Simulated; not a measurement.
# Mo2La2S4O2, PBE0: a self-consistent calculation at fixed positions

Program: an electronic-structure code (development build), plane waves with its own PAW datasets. The cell is a known structure type with other elements put in, at an estimated volume. It was generated, and needn't be a real material.

## Input

Lengths are in Å, energies in eV and positions fractional. Keys for the starting density, mixing and convergence are left out.

```yaml
crystal:
  lattice:
    - [0.0, 0.0, 3.716014]
    - [0.009744, -7.978933, 0.0]
    - [5.779239, 0.0, 1.858007]
  atoms:
    - { symbol: Mo, position: [0.5, 0.5, 0.0] }
    - { symbol: Mo, position: [0.0, 0.0, 0.0] }
    - { symbol: La, position: [0.26555, 0.79203, 0.4689] }
    - { symbol: La, position: [0.73445, 0.20797, 0.5311] }
    - { symbol: S, position: [0.5426, 0.8019, 0.9148] }
    - { symbol: S, position: [0.4574, 0.1981, 0.0852] }
    - { symbol: O, position: [0.8348, 0.9404, 0.3304] }
    - { symbol: O, position: [0.1652, 0.0596, 0.6696] }
    - { symbol: S, position: [0.865, 0.5299, 0.27] }
    - { symbol: S, position: [0.135, 0.4701, 0.73] }
kpoints:
  mp_grid: { grid: [3, 1, 2], shift: [0, 0, 0] }
magnetization:
  spin_polarized: false
scf:
  occupations: { method: fermi_dirac, width: 0.121 }
hamiltonian:
  pseudopotentials: { kind: paw }
  xc: pbe0
basis:
  ecutwfc: 420
```

## Result

The hybrid ran on the mesh above. Its free energy and density were then corrected to a 5×3×3 mesh, by adding the change that a PBE run showed between the two meshes.

- Free energy: -27179.7538 eV per cell, -2717.9754 eV per atom (its zero depends on the PAW datasets)
- Valence electrons: 86
- k-points at the start of the run: 4
- Spin: not polarised

Electrons near each atom are the smooth valence density's integral over a sphere (radii in Å: Mo 1.40, La 1.40, S 1.32, O 0.95). The spheres may overlap, only waves up to 11 Å⁻¹ are summed, and the values aren't ionic charges.

| Atom | Electrons |
|---|---|
| Mo 1 | 12.72 |
| Mo 2 | 12.94 |
| La 3 | 8.22 |
| La 4 | 8.22 |
| S 5 | 5.55 |
| S 6 | 5.55 |
| O 7 | 5.83 |
| O 8 | 5.83 |
| S 9 | 5.54 |
| S 10 | 5.54 |

Long-wave Fourier components of the smooth valence density, as its integral over the cell times exp(-iG·r), in electrons:

| h k l | d, Å | Re | Im |
|---|---|---|---|
| 0 1 0 | 7.979 | 8.39 | 0.00 |
| 0 0 1 | 5.779 | 9.35 | 0.00 |
| 0 1 1 | 4.683 | -1.43 | 0.00 |
| 0 1 -1 | 4.678 | -8.42 | 0.00 |
| 0 2 0 | 3.990 | 17.8 | 0.00 |
| 1 0 0 | 3.538 | 2.06 | 0.00 |
| 1 0 1 | 3.538 | 2.06 | 0.00 |
| 0 2 1 | 3.285 | 18.4 | 0.00 |
| 0 2 -1 | 3.281 | 13.8 | 0.00 |
| 1 1 1 | 3.235 | 11.6 | 0.00 |
| 1 -1 0 | 3.235 | 11.6 | 0.00 |
| 1 1 0 | 3.234 | 18.3 | 0.00 |
| 1 -1 1 | 3.234 | 18.3 | 0.00 |
| 0 0 2 | 2.890 | 14.7 | 0.00 |

This state isn't known to be the ground state.
